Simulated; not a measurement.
# Pt4In2Sr4, PBE: a self-consistent calculation at fixed positions

Program: an electronic-structure code (development build), plane waves with its own PAW datasets. The cell is strained, with displaced atoms. It was generated, and needn't be a real material.

## Input

Lengths are in Å, energies in eV and positions fractional. Keys for the starting density, mixing and convergence are left out.

```yaml
crystal:
  lattice:
    - [5.145192, 3.020141, -0.078424]
    - [5.128426, -2.991401, 0.086103]
    - [1.886748, 0.227355, -8.051106]
  atoms:
    - { symbol: Pt, position: [0.238704, 0.9968, 0.988269] }
    - { symbol: Pt, position: [0.0014, 0.7309, 0.494577] }
    - { symbol: Pt, position: [0.706131, 0.007753, 0.998941] }
    - { symbol: Pt, position: [0.985105, 0.276178, 0.513884] }
    - { symbol: In, position: [0.133783, 0.886523, 0.736861] }
    - { symbol: In, position: [0.847371, 0.169968, 0.278373] }
    - { symbol: Sr, position: [0.490648, 0.221184, 0.652674] }
    - { symbol: Sr, position: [0.794292, 0.464387, 0.856786] }
    - { symbol: Sr, position: [0.507958, 0.778284, 0.348477] }
    - { symbol: Sr, position: [0.20901, 0.479456, 0.145705] }
kpoints:
  mp_grid: { grid: [4, 4, 3], shift: [0.5, 0.5, 0.0] }
magnetization:
  spin_polarized: false
scf:
  occupations: { method: fermi_dirac }
  lower_state_search: "off"
hamiltonian:
  pseudopotentials: { kind: paw }
  xc: pbe
basis:
  ecutwfc: 420
```

## Result

- Free energy: -75471.8511 eV per cell, -7547.1851 eV per atom (its zero depends on the PAW datasets)
- Energy extrapolated to zero smearing: -75471.7930 eV per cell
- Valence electrons: 138
- k-points at the start of the run: 24
- Spin: not polarised

Electrons near each atom are the smooth valence density's integral over a sphere (radii in Å: Pt 1.40, In 1.40, Sr 1.40). The spheres may overlap, only waves up to 11 Å⁻¹ are summed, and the values aren't ionic charges.

| Atom | Electrons |
|---|---|
| Pt 1 | 16.97 |
| Pt 2 | 16.96 |
| Pt 3 | 16.91 |
| Pt 4 | 17.08 |
| In 5 | 11.71 |
| In 6 | 11.64 |
| Sr 7 | 8.10 |
| Sr 8 | 8.13 |
| Sr 9 | 8.08 |
| Sr 10 | 8.08 |

Long-wave Fourier components of the smooth valence density, as its integral over the cell times exp(-iG·r), in electrons:

| h k l | d, Å | Re | Im |
|---|---|---|---|
| 0 0 1 | 8.043 | -2.38 | 2.34 |
| 0 1 0 | 5.165 | 27.3 | -5.28 |
| 1 0 0 | 5.133 | 29.5 | 1.45 |
| 1 1 0 | 5.002 | 9.56 | -3.37 |
| 1 1 1 | 4.761 | 0.55 | 1.50 |
| 1 0 1 | 4.689 | -16.7 | -0.57 |
| 0 1 1 | 4.492 | 19.6 | 2.91 |
| 0 1 -1 | 4.213 | 23.4 | -4.87 |
| 1 0 -1 | 4.037 | -28.6 | -4.04 |
| 0 0 2 | 4.022 | 28.6 | 2.57 |
| 1 1 -1 | 3.871 | -4.03 | -1.86 |
| 1 1 2 | 3.554 | 0.37 | 5.39 |
| 1 0 2 | 3.452 | 2.24 | 0.26 |
| 0 1 2 | 3.287 | 3.62 | 4.31 |

This state isn't known to be the ground state.
